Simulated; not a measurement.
# Ru4Lu2, PBE: a self-consistent calculation at fixed positions

Program: an electronic-structure code (development build), plane waves with its own PAW datasets. The cell is a known structure type with other elements put in, then strained and with its atoms displaced. It was generated, and needn't be a real material.

## Input

Lengths are in Å, energies in eV and positions fractional. Keys for the starting density, mixing and convergence are left out.

```yaml
crystal:
  lattice:
    - [-0.027389, 3.611727, 3.639877]
    - [3.631956, -0.027531, 3.640019]
    - [3.689997, 3.66991, -0.085572]
  atoms:
    - { symbol: Ru, position: [0.640881, 0.619244, 0.621236] }
    - { symbol: Ru, position: [0.126878, 0.630687, 0.625975] }
    - { symbol: Ru, position: [0.620138, 0.613977, 0.123002] }
    - { symbol: Ru, position: [0.621531, 0.124047, 0.625246] }
    - { symbol: Lu, position: [0.98857, 0.002616, 0.006456] }
    - { symbol: Lu, position: [0.253515, 0.233392, 0.259182] }
kpoints:
  mp_grid: { grid: [4, 4, 4], shift: [0.0, 0.0, 0.5] }
magnetization:
  spin_polarized: false
scf:
  occupations: { method: cold, width: 0.0407 }
  lower_state_search: "off"
hamiltonian:
  pseudopotentials: { kind: paw }
  xc: pbe
basis:
  ecutwfc: 420
```

## Result

- Free energy: -52981.2338 eV per cell, -8830.2056 eV per atom (its zero depends on the PAW datasets)
- Energy extrapolated to zero smearing: -52981.2336 eV per cell
- Valence electrons: 114
- k-points at the start of the run: 32
- Spin: not polarised

Electrons near each atom are the smooth valence density's integral over a sphere (radii in Å: Ru 1.40, Lu 1.40). The spheres may overlap, only waves up to 11 Å⁻¹ are summed, and the values aren't ionic charges.

| Atom | Electrons |
|---|---|
| Ru 1 | 15.45 |
| Ru 2 | 15.44 |
| Ru 3 | 15.42 |
| Ru 4 | 15.45 |
| Lu 5 | 23.08 |
| Lu 6 | 23.08 |

Long-wave Fourier components of the smooth valence density, as the integral over the cell of the density times exp(-iG·r), in electrons:

| h k l | d, Å | Re | Im |
|---|---|---|---|
| 0 0 1 | 4.316 | 1.69 | -3.75 |
| 0 1 0 | 4.226 | 4.50 | -3.72 |
| 1 0 0 | 4.226 | 2.77 | -1.19 |
| 1 1 1 | 4.184 | 3.56 | 2.20 |
| 1 1 0 | 3.681 | 0.67 | -0.47 |
| 0 1 1 | 3.674 | -0.79 | -1.96 |
| 1 0 1 | 3.654 | -0.87 | 2.17 |
| 1 0 -1 | 2.631 | 31.3 | 1.39 |
| 0 1 -1 | 2.624 | 31.2 | 2.24 |
| 1 1 2 | 2.601 | 31.3 | -2.11 |
| 1 -1 0 | 2.580 | 30.8 | -2.36 |
| 1 2 1 | 2.571 | 30.7 | 2.50 |
| 2 1 1 | 2.564 | 30.8 | 4.63 |
| 1 1 -1 | 2.248 | 26.5 | -21.5 |

This state isn't known to be the ground state.
